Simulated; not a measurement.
# Ag2Be4, r2SCAN: a self-consistent calculation at fixed positions

Program: an electronic-structure code (development build), plane waves with its own PAW datasets. The cell matches entry 1509228 of the Crystallography Open Database, at 1.013 times its volume per atom.

## Input

Lengths are in Å, energies in eV and positions fractional. Keys for the starting density, mixing and convergence are left out.

```yaml
crystal:
  lattice:
    - [0.0, 3.156782, 3.156782]
    - [3.156782, 0.0, 3.156782]
    - [3.156782, 3.156782, 0.0]
  atoms:
    - { symbol: Ag, position: [0.0, 0.0, 0.0] }
    - { symbol: Ag, position: [0.25, 0.25, 0.25] }
    - { symbol: Be, position: [0.625, 0.625, 0.625] }
    - { symbol: Be, position: [0.125, 0.625, 0.625] }
    - { symbol: Be, position: [0.625, 0.625, 0.125] }
    - { symbol: Be, position: [0.625, 0.125, 0.625] }
kpoints:
  mp_grid: { grid: [5, 5, 5], shift: [0.0, 0.0, 0.0] }
magnetization:
  spin_polarized: false
scf:
  occupations: { method: fermi_dirac }
  lower_state_search: "off"
hamiltonian:
  pseudopotentials: { kind: paw }
  xc: r2scan
basis:
  ecutwfc: 500
```

## Result

- Free energy: -15580.9967 eV per cell, -2596.8328 eV per atom (its zero depends on the PAW datasets)
- Energy extrapolated to zero smearing: -15580.9722 eV per cell
- Valence electrons: 46
- k-points at the start of the run: 10
- Spin: not polarised

Electrons near each atom are the smooth valence density's integral over a sphere (radii in Å: Ag 1.40, Be 1.31). The spheres may overlap, only waves up to 11 Å⁻¹ are summed, and the values aren't ionic charges.

| Atom | Electrons |
|---|---|
| Ag 1 | 18.40 |
| Ag 2 | 18.40 |
| Be 3 | 2.19 |
| Be 4 | 2.19 |
| Be 5 | 2.19 |
| Be 6 | 2.19 |

Long-wave Fourier components of the smooth valence density, as its integral over the cell times exp(-iG·r), in electrons:

| h k l | d, Å | Re | Im |
|---|---|---|---|
| 1 1 1 | 3.645 | 12.9 | 12.9 |
| 0 0 1 | 3.645 | 12.9 | -12.9 |
| 0 1 0 | 3.645 | 12.9 | -12.9 |
| 1 0 0 | 3.645 | 12.9 | -12.9 |
| 1 1 2 | 2.232 | 19.2 | 0.00 |
| 1 2 1 | 2.232 | 19.2 | 0.00 |
| 1 -1 0 | 2.232 | 19.2 | 0.00 |
| 2 1 1 | 2.232 | 19.2 | 0.00 |
| 0 1 -1 | 2.232 | 19.2 | 0.00 |
| 1 0 -1 | 2.232 | 19.2 | 0.00 |
| 1 2 0 | 1.904 | 7.70 | 7.70 |
| 1 -1 1 | 1.904 | 7.70 | -7.70 |
| 1 -1 -1 | 1.904 | 7.70 | 7.70 |
| 2 1 0 | 1.904 | 7.70 | 7.70 |

This state isn't known to be the ground state.
